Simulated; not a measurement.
# Mg, r2SCAN: a self-consistent calculation at fixed positions

Program: an electronic-structure code (development build), plane waves with its own PAW datasets. The system is an isolated atom, molecule or cluster in a periodic box.

## Input

Lengths are in Å, energies in eV and positions fractional. Keys for the starting density, mixing and convergence are left out.

```yaml
crystal:
  lattice:
    - [9.840426, 0.0, 0.0]
    - [0.0, 10.464997, 0.0]
    - [0.0, 0.0, 10.411719]
  atoms:
    - { symbol: Mg, position: [0.652777, 0.723761, 0.891156] }
kpoints:
  mp_grid: { grid: [1, 1, 1], shift: [0.0, 0.0, 0.0] }
magnetization:
  spin_polarized: false
scf:
  occupations: { method: fermi_dirac }
  lower_state_search: "off"
hamiltonian:
  pseudopotentials: { kind: paw }
  xc: r2scan
basis:
  ecutwfc: 500
```

## Result

- Free energy: -1924.7005 eV per cell, -1924.7005 eV per atom (its zero depends on the PAW datasets)
- Energy extrapolated to zero smearing: -1924.7005 eV per cell
- Valence electrons: 10
- k-points at the start of the run: 1
- Spin: not polarised

Electrons near each atom are the smooth valence density's integral over a sphere (radii in Å: Mg 1.40). The spheres may overlap, only waves up to 11 Å⁻¹ are summed, and the values aren't ionic charges.

| Atom | Electrons |
|---|---|
| Mg 1 | 8.68 |

Long-wave Fourier components of the smooth valence density, as its integral over the cell times exp(-iG·r), in electrons:

| h k l | d, Å | Re | Im |
|---|---|---|---|
| 0 1 0 | 10.465 | -1.57 | 9.42 |
| 0 0 1 | 10.412 | 7.40 | 6.03 |
| 1 0 0 | 9.840 | -5.44 | 7.77 |
| 0 1 1 | 7.381 | -6.87 | 6.05 |
| 0 1 -1 | 7.381 | 4.54 | 7.95 |
| 1 1 0 | 7.169 | -6.51 | -6.38 |
| 1 -1 0 | 7.169 | 8.22 | 3.93 |
| 1 0 1 | 7.152 | -8.77 | 2.48 |
| 1 0 -1 | 7.152 | 0.67 | 9.09 |
| 1 1 1 | 5.905 | -0.97 | -8.73 |
| 1 1 -1 | 5.905 | -8.75 | -0.81 |
| 1 -1 1 | 5.905 | 3.75 | 7.95 |
| 1 -1 -1 | 5.905 | 8.54 | -2.07 |
| 0 2 0 | 5.232 | -8.08 | -2.77 |

This state isn't known to be the ground state.
